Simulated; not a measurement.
# Na2In2, r2SCAN: a self-consistent calculation at fixed positions

Program: an electronic-structure code (development build), plane waves with its own PAW datasets. The cell is a known structure type with other elements put in, at an estimated volume. It was generated, and needn't be a real material.

## Input

Lengths are in Å, energies in eV and positions fractional. Keys for the starting density, mixing and convergence are left out.

```yaml
crystal:
  lattice:
    - [4.764655, 0.0, 0.0]
    - [0.0, 4.764655, 0.0]
    - [0.0, 0.0, 4.569075]
  atoms:
    - { symbol: Na, position: [0.0, 0.5, 0.5] }
    - { symbol: Na, position: [0.5, 0.0, 0.5] }
    - { symbol: In, position: [0.0, 0.0, 0.0] }
    - { symbol: In, position: [0.5, 0.5, 0.0] }
kpoints:
  mp_grid: { grid: [4, 4, 4], shift: [0.5, 0.5, 0.0] }
magnetization:
  spin_polarized: false
scf:
  occupations: { method: gaussian, width: 0.0286 }
  lower_state_search: "off"
hamiltonian:
  pseudopotentials: { kind: paw }
  xc: r2scan
basis:
  ecutwfc: 500
```

## Result

- Free energy: -14201.5144 eV per cell, -3550.3786 eV per atom (its zero depends on the PAW datasets)
- Energy extrapolated to zero smearing: -14201.5133 eV per cell
- Valence electrons: 44
- k-points at the start of the run: 9
- Spin: not polarised

Electrons near each atom are the smooth valence density's integral over a sphere (radii in Å: Na 1.40, In 1.40). The spheres may overlap, only waves up to 11 Å⁻¹ are summed, and the values aren't ionic charges.

| Atom | Electrons |
|---|---|
| Na 1 | 8.30 |
| Na 2 | 8.30 |
| In 3 | 11.38 |
| In 4 | 11.38 |

Long-wave Fourier components of the smooth valence density, as the integral over the cell of the density times exp(-iG·r), in electrons:

| h k l | d, Å | Re | Im |
|---|---|---|---|
| 0 0 1 | 4.569 | 4.81 | 0.00 |
| 1 1 0 | 3.369 | 2.68 | 0.00 |
| 1 -1 0 | 3.369 | 2.68 | 0.00 |
| 1 1 1 | 2.712 | 26.4 | 0.00 |
| 1 1 -1 | 2.712 | 26.4 | 0.00 |
| 1 -1 1 | 2.712 | 26.4 | 0.00 |
| 1 -1 -1 | 2.712 | 26.4 | 0.00 |
| 0 2 0 | 2.382 | 23.8 | 0.00 |
| 2 0 0 | 2.382 | 23.8 | 0.00 |
| 0 0 2 | 2.284 | 23.0 | 0.00 |
| 0 2 1 | 2.112 | -0.93 | 0.00 |
| 0 2 -1 | 2.112 | -0.93 | 0.00 |
| 2 0 1 | 2.112 | -0.93 | 0.00 |
| 2 0 -1 | 2.112 | -0.93 | 0.00 |

This state isn't known to be the ground state.
